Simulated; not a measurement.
# Se8Mg2Sc4, a composed functional: a self-consistent calculation at fixed positions

Program: an electronic-structure code (development build), plane waves with its own PAW datasets. The cell is a known structure type with other elements put in, at an estimated volume. It was generated, and needn't be a real material.

## Input

Lengths are in Å, energies in eV and positions fractional. Keys for the starting density, mixing and convergence are left out.

```yaml
crystal:
  lattice:
    - [0.0, 5.534272, 5.534272]
    - [5.534272, 0.0, 5.534272]
    - [5.534272, 5.534272, 0.0]
  atoms:
    - { symbol: Se, position: [0.383, 0.383, 0.383] }
    - { symbol: Se, position: [0.399, 0.867, 0.867] }
    - { symbol: Se, position: [0.383, 0.383, 0.851] }
    - { symbol: Se, position: [0.867, 0.399, 0.867] }
    - { symbol: Se, position: [0.851, 0.383, 0.383] }
    - { symbol: Se, position: [0.867, 0.867, 0.867] }
    - { symbol: Se, position: [0.383, 0.851, 0.383] }
    - { symbol: Se, position: [0.867, 0.867, 0.399] }
    - { symbol: Mg, position: [0.0, 0.0, 0.0] }
    - { symbol: Mg, position: [0.25, 0.25, 0.25] }
    - { symbol: Sc, position: [0.625, 0.625, 0.625] }
    - { symbol: Sc, position: [0.125, 0.625, 0.625] }
    - { symbol: Sc, position: [0.625, 0.625, 0.125] }
    - { symbol: Sc, position: [0.625, 0.125, 0.625] }
kpoints:
  mp_grid: { grid: [3, 3, 3], shift: [0.0, 0.0, 0.0] }
magnetization:
  spin_polarized: false
scf:
  occupations: { method: fermi_dirac }
  lower_state_search: "off"
hamiltonian:
  pseudopotentials: { kind: paw }
  xc: { exchange: r2scan, correlation: pbe }
basis:
  ecutwfc: 500
```

## Result

- Free energy: -56263.0128 eV per cell, -4018.7866 eV per atom (its zero depends on the PAW datasets)
- Energy extrapolated to zero smearing: -56263.0128 eV per cell
- Valence electrons: 192
- k-points at the start of the run: 4
- Spin: not polarised

Electrons near each atom are the smooth valence density's integral over a sphere (radii in Å: Se 1.40, Mg 1.40, Sc 1.40). The spheres may overlap, only waves up to 11 Å⁻¹ are summed, and the values aren't ionic charges.

| Atom | Electrons |
|---|---|
| Se 1 | 15.25 |
| Se 2 | 15.25 |
| Se 3 | 15.25 |
| Se 4 | 15.25 |
| Se 5 | 15.25 |
| Se 6 | 15.25 |
| Se 7 | 15.25 |
| Se 8 | 15.25 |
| Mg 9 | 8.96 |
| Mg 10 | 8.96 |
| Sc 11 | 9.46 |
| Sc 12 | 9.46 |
| Sc 13 | 9.46 |
| Sc 14 | 9.46 |

Long-wave Fourier components of the smooth valence density, as its integral over the cell times exp(-iG·r), in electrons:

| h k l | d, Å | Re | Im |
|---|---|---|---|
| 0 0 1 | 6.390 | -10.5 | 10.5 |
| 0 1 0 | 6.390 | -10.5 | 10.5 |
| 1 0 0 | 6.390 | -10.5 | 10.5 |
| 1 1 1 | 6.390 | -10.5 | -10.5 |
| 0 1 -1 | 3.913 | 16.5 | 0.00 |
| 1 0 -1 | 3.913 | 16.5 | 0.00 |
| 1 1 2 | 3.913 | 16.5 | 0.00 |
| 1 2 1 | 3.913 | 16.5 | 0.00 |
| 1 -1 0 | 3.913 | 16.5 | 0.00 |
| 2 1 1 | 3.913 | 16.5 | 0.00 |
| 0 1 2 | 3.337 | 15.2 | 15.2 |
| 0 2 1 | 3.337 | 15.2 | 15.2 |
| 1 0 2 | 3.337 | 15.2 | 15.2 |
| 1 2 2 | 3.337 | 15.2 | -15.2 |

This state isn't known to be the ground state.
